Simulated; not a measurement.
# K2S4Hf2, a composed functional: a self-consistent calculation at fixed positions

Program: an electronic-structure code (development build), plane waves with its own PAW datasets. The cell is a known structure type with other elements put in, then strained and with its atoms displaced. It was generated, and needn't be a real material.

## Input

Lengths are in Å, energies in eV and positions fractional. Keys for the starting density, mixing and convergence are left out.

```yaml
crystal:
  lattice:
    - [3.554297, 0.03049, -0.032722]
    - [-1.750743, 2.834897, -0.030209]
    - [-0.160223, -0.263307, 17.123767]
  atoms:
    - { symbol: K, position: [0.000135, 0.0036, 0.993469] }
    - { symbol: K, position: [0.980548, 0.992625, 0.493935] }
    - { symbol: S, position: [0.310488, 0.654646, 0.151182] }
    - { symbol: S, position: [0.675808, 0.372515, 0.655481] }
    - { symbol: S, position: [0.359387, 0.68617, 0.350859] }
    - { symbol: S, position: [0.714614, 0.344459, 0.850086] }
    - { symbol: Hf, position: [0.00202, 0.995742, 0.246666] }
    - { symbol: Hf, position: [0.988361, 0.996918, 0.742646] }
kpoints:
  mp_grid: { grid: [6, 6, 1], shift: [0.0, 0.0, 0.5] }
magnetization:
  spin_polarized: false
scf:
  occupations: { method: fermi_dirac, width: 0.0102 }
  lower_state_search: "off"
hamiltonian:
  pseudopotentials: { kind: paw }
  xc: { exchange: slater, correlation: pbe }
basis:
  ecutwfc: 420
```

## Result

- Free energy: -37159.7688 eV per cell, -4644.9711 eV per atom (its zero depends on the PAW datasets)
- Energy extrapolated to zero smearing: -37159.7667 eV per cell
- Valence electrons: 94
- k-points at the start of the run: 20
- Spin: not polarised

Electrons near each atom are the smooth valence density's integral over a sphere (radii in Å: K 1.40, S 1.32, Hf 1.40). The spheres may overlap, only waves up to 11 Å⁻¹ are summed, and the values aren't ionic charges.

| Atom | Electrons |
|---|---|
| K 1 | 7.86 |
| K 2 | 7.86 |
| S 3 | 5.38 |
| S 4 | 5.52 |
| S 5 | 5.31 |
| S 6 | 5.28 |
| Hf 7 | 24.05 |
| Hf 8 | 24.19 |

Long-wave Fourier components of the smooth valence density, as its integral over the cell times exp(-iG·r), in electrons:

| h k l | d, Å | Re | Im |
|---|---|---|---|
| 0 0 1 | 17.115 | -0.53 | 0.11 |
| 0 0 2 | 8.557 | -39.8 | -1.77 |
| 0 0 3 | 5.705 | 1.76 | -0.23 |
| 0 0 4 | 4.279 | 40.9 | 8.21 |
| 0 0 5 | 3.423 | -2.73 | -0.27 |
| 1 0 0 | 3.039 | 40.7 | 2.13 |
| 1 0 -1 | 3.009 | 9.48 | -1.37 |
| 1 -1 0 | 2.992 | 39.4 | 0.85 |
| 1 0 1 | 2.976 | -8.61 | -0.07 |
| 1 -1 1 | 2.948 | 4.26 | -0.17 |
| 1 -1 -1 | 2.946 | -6.46 | -0.17 |
| 1 0 -2 | 2.893 | -22.2 | 0.94 |
| 0 0 6 | 2.853 | -15.7 | -5.13 |
| 0 1 0 | 2.849 | 37.8 | 1.37 |

This state isn't known to be the ground state.
